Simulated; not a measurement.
# B3Mg3Ce3, RPBE: a self-consistent calculation at fixed positions

Program: an electronic-structure code (development build), plane waves with its own PAW datasets. The cell is a known structure type with other elements put in, then strained and with its atoms displaced. It was generated, and needn't be a real material.

## Input

Lengths are in Å, energies in eV and positions fractional. Keys for the starting density, mixing and convergence are left out.

```yaml
crystal:
  lattice:
    - [3.480515, 5.977493, -0.018323]
    - [-3.503963, 5.991031, 0.012199]
    - [-0.018442, -0.002136, 4.355177]
  atoms:
    - { symbol: B, position: [0.076924, 0.003954, 0.967968] }
    - { symbol: B, position: [0.317715, 0.331483, 0.491503] }
    - { symbol: B, position: [0.718972, 0.690943, 0.480555] }
    - { symbol: Mg, position: [0.743877, 0.246262, 0.471989] }
    - { symbol: Mg, position: [0.273935, 0.972975, 0.460756] }
    - { symbol: Mg, position: [0.007915, 0.816966, 0.520064] }
    - { symbol: Ce, position: [0.428901, 0.551865, 0.939864] }
    - { symbol: Ce, position: [0.549175, 0.004161, 0.068308] }
    - { symbol: Ce, position: [0.993304, 0.428768, 0.043365] }
kpoints:
  mp_grid: { grid: [3, 3, 4], shift: [0.0, 0.0, 0.0] }
magnetization:
  spin_polarized: false
scf:
  occupations: { method: tetrahedron }
  lower_state_search: "off"
hamiltonian:
  pseudopotentials: { kind: paw }
  xc: rpbe
basis:
  ecutwfc: 420
```

## Result

- Free energy: -26003.5618 eV per cell, -2889.2846 eV per atom (its zero depends on the PAW datasets)
- Valence electrons: 75
- k-points at the start of the run: 19
- Spin: not polarised

Electrons near each atom are the smooth valence density's integral over a sphere (radii in Å: B 1.15, Mg 1.40, Ce 1.40). The spheres may overlap, only waves up to 11 Å⁻¹ are summed, and the values aren't ionic charges.

| Atom | Electrons |
|---|---|
| B 1 | 2.41 |
| B 2 | 2.41 |
| B 3 | 2.43 |
| Mg 4 | 9.02 |
| Mg 5 | 9.21 |
| Mg 6 | 9.06 |
| Ce 7 | 9.37 |
| Ce 8 | 9.43 |
| Ce 9 | 9.36 |

Long-wave Fourier components of the smooth valence density, as its integral over the cell times exp(-iG·r), in electrons:

| h k l | d, Å | Re | Im |
|---|---|---|---|
| 0 1 0 | 6.043 | 5.20 | -0.44 |
| 1 0 0 | 6.022 | 0.03 | -2.20 |
| 1 1 0 | 5.984 | 3.97 | -1.18 |
| 0 0 1 | 4.355 | -5.86 | -4.77 |
| 0 1 1 | 3.545 | -15.4 | -5.75 |
| 1 0 -1 | 3.542 | -9.43 | -1.80 |
| 1 1 -1 | 3.523 | -8.76 | -6.90 |
| 0 1 -1 | 3.522 | -8.97 | 2.36 |
| 1 1 1 | 3.520 | -14.2 | 4.06 |
| 1 0 1 | 3.516 | -6.20 | -0.70 |
| 1 -1 0 | 3.492 | -8.80 | -7.42 |
| 1 2 0 | 3.470 | -5.50 | -3.00 |
| 2 1 0 | 3.458 | -5.62 | 3.26 |
| 0 2 0 | 3.021 | 5.51 | 8.13 |

This state isn't known to be the ground state.
